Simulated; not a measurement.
# Cs2Cr2Cl6, PBE with spin-orbit coupling: a self-consistent calculation at fixed positions

Program: an electronic-structure code (development build), plane waves with its own PAW datasets. The cell matches entry 1524914 of the Crystallography Open Database, at 1.010 times its volume per atom.

## Input

Lengths are in Å, energies in eV and positions fractional. Keys for the starting density, mixing and convergence are left out.

```yaml
crystal:
  lattice:
    - [3.640541, 6.305602, 0.0]
    - [-3.640541, 6.305602, 0.0]
    - [0.0, 0.0, 6.245515]
  atoms:
    - { symbol: Cs, position: [0.3333, 0.3334, 0.75] }
    - { symbol: Cs, position: [0.6666, 0.6667, 0.25] }
    - { symbol: Cr, position: [0.0, 0.0, 0.0014] }
    - { symbol: Cr, position: [0.0, 0.0, 0.5014] }
    - { symbol: Cl, position: [0.1572, 0.6856, 0.2772] }
    - { symbol: Cl, position: [0.3144, 0.8428, 0.7772] }
    - { symbol: Cl, position: [0.1572, 0.1572, 0.2772] }
    - { symbol: Cl, position: [0.8428, 0.3144, 0.7772] }
    - { symbol: Cl, position: [0.6856, 0.1572, 0.2772] }
    - { symbol: Cl, position: [0.8428, 0.8428, 0.7772] }
kpoints:
  mp_grid: { grid: [3, 3, 3], shift: [0.0, 0.0, 0.5] }
magnetization:
  noncollinear: true
  spin_orbit: true
scf:
  occupations: { method: fermi_dirac, width: 0.0207 }
hamiltonian:
  pseudopotentials: { kind: paw_fr }
  xc: pbe
basis:
  ecutwfc: 420
```

## Result

- Free energy: -24593.2429 eV per cell, -2459.3243 eV per atom (its zero depends on the PAW datasets)
- Energy extrapolated to zero smearing: -24593.2111 eV per cell
- Valence electrons: 88
- k-points at the start of the run: 10
- Spin: spinor wavefunctions, with every site's spin moment under 0.01 μB

Electrons near each atom are the smooth valence density's integral over a sphere (radii in Å: Cs 1.40, Cr 1.40, Cl 1.28). The spheres may overlap, only waves up to 11 Å⁻¹ are summed, and the values aren't ionic charges.

| Atom | Electrons |
|---|---|
| Cs 1 | 6.68 |
| Cs 2 | 6.68 |
| Cr 3 | 13.06 |
| Cr 4 | 13.06 |
| Cl 5 | 6.22 |
| Cl 6 | 6.22 |
| Cl 7 | 6.21 |
| Cl 8 | 6.22 |
| Cl 9 | 6.22 |
| Cl 10 | 6.21 |

Long-wave Fourier components of the smooth valence density, as its integral over the cell times exp(-iG·r), in electrons:

| h k l | d, Å | Re | Im |
|---|---|---|---|
| 1 1 0 | 6.306 | 26.9 | 0.00 |
| 0 1 0 | 6.306 | 26.8 | 0.00 |
| 1 0 0 | 6.306 | 26.8 | 0.00 |
| 1 1 1 | 4.437 | -1.41 | -1.34 |
| 1 1 -1 | 4.437 | 1.41 | -1.34 |
| 0 1 1 | 4.437 | 1.41 | 1.33 |
| 0 1 -1 | 4.437 | -1.41 | 1.34 |
| 1 0 1 | 4.437 | 1.41 | 1.34 |
| 1 0 -1 | 4.437 | -1.41 | 1.33 |
| 1 2 0 | 3.640 | 20.5 | 0.00 |
| 2 1 0 | 3.640 | 20.5 | 0.00 |
| 1 -1 0 | 3.640 | 20.5 | 0.01 |
| 2 2 0 | 3.153 | 4.87 | 0.00 |
| 0 2 0 | 3.153 | 4.88 | 0.00 |

A later search on this cell and these settings reached a state 340 meV per atom lower, so the state above isn't the ground state.
